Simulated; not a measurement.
# K4As4Ru2, r2SCAN: a self-consistent calculation at fixed positions

Program: an electronic-structure code (development build), plane waves with its own PAW datasets. The cell is a known structure type with other elements put in, at an estimated volume. It was generated, and needn't be a real material.

## Input

Lengths are in Å, energies in eV and positions fractional. Keys for the starting density, mixing and convergence are left out.

```yaml
crystal:
  lattice:
    - [6.732069, 0.0, 0.0]
    - [3.366034, -7.065284, 0.0]
    - [0.0, 0.0, -5.854398]
  atoms:
    - { symbol: K, position: [0.40888, 0.18224, 0.75] }
    - { symbol: K, position: [0.59112, 0.81776, 0.25] }
    - { symbol: K, position: [0.79154, 0.41692, 0.75] }
    - { symbol: K, position: [0.20846, 0.58308, 0.25] }
    - { symbol: As, position: [0.28591, 0.79504, 0.75] }
    - { symbol: As, position: [0.71409, 0.20496, 0.25] }
    - { symbol: As, position: [0.08095, 0.20496, 0.25] }
    - { symbol: As, position: [0.91905, 0.79504, 0.75] }
    - { symbol: Ru, position: [0.0, 0.0, 0.0] }
    - { symbol: Ru, position: [0.0, 0.0, 0.5] }
kpoints:
  mp_grid: { grid: [3, 3, 3], shift: [0.0, 0.5, 0.5] }
magnetization:
  spin_polarized: false
scf:
  occupations: { method: fermi_dirac }
  lower_state_search: "off"
hamiltonian:
  pseudopotentials: { kind: paw }
  xc: r2scan
basis:
  ecutwfc: 500
```

## Result

- Free energy: -37412.2602 eV per cell, -3741.2260 eV per atom (its zero depends on the PAW datasets)
- Energy extrapolated to zero smearing: -37412.1062 eV per cell
- Valence electrons: 128
- k-points at the start of the run: 8
- Spin: not polarised

Electrons near each atom are the smooth valence density's integral over a sphere (radii in Å: K 1.40, As 1.40, Ru 1.40). The spheres may overlap, only waves up to 11 Å⁻¹ are summed, and the values aren't ionic charges.

| Atom | Electrons |
|---|---|
| K 1 | 7.82 |
| K 2 | 7.82 |
| K 3 | 7.85 |
| K 4 | 7.85 |
| As 5 | 14.29 |
| As 6 | 14.29 |
| As 7 | 14.29 |
| As 8 | 14.29 |
| Ru 9 | 15.37 |
| Ru 10 | 15.37 |

Long-wave Fourier components of the smooth valence density, as its integral over the cell times exp(-iG·r), in electrons:

| h k l | d, Å | Re | Im |
|---|---|---|---|
| 0 1 0 | 7.065 | 37.5 | 0.00 |
| 1 0 0 | 6.078 | 37.0 | 0.00 |
| 1 1 0 | 6.078 | 37.0 | 0.00 |
| 0 1 1 | 4.508 | -28.8 | 0.00 |
| 0 1 -1 | 4.508 | 28.8 | 0.00 |
| 1 0 1 | 4.216 | 6.13 | 0.00 |
| 1 0 -1 | 4.216 | -6.13 | 0.00 |
| 1 1 1 | 4.216 | -6.13 | 0.00 |
| 1 1 -1 | 4.216 | 6.13 | 0.00 |
| 1 2 0 | 3.859 | 9.78 | 0.00 |
| 1 -1 0 | 3.859 | 9.78 | 0.00 |
| 0 2 0 | 3.533 | -17.3 | 0.00 |
| 2 1 0 | 3.366 | 14.0 | 0.00 |
| 1 2 1 | 3.222 | -34.0 | 0.00 |

This state isn't known to be the ground state.
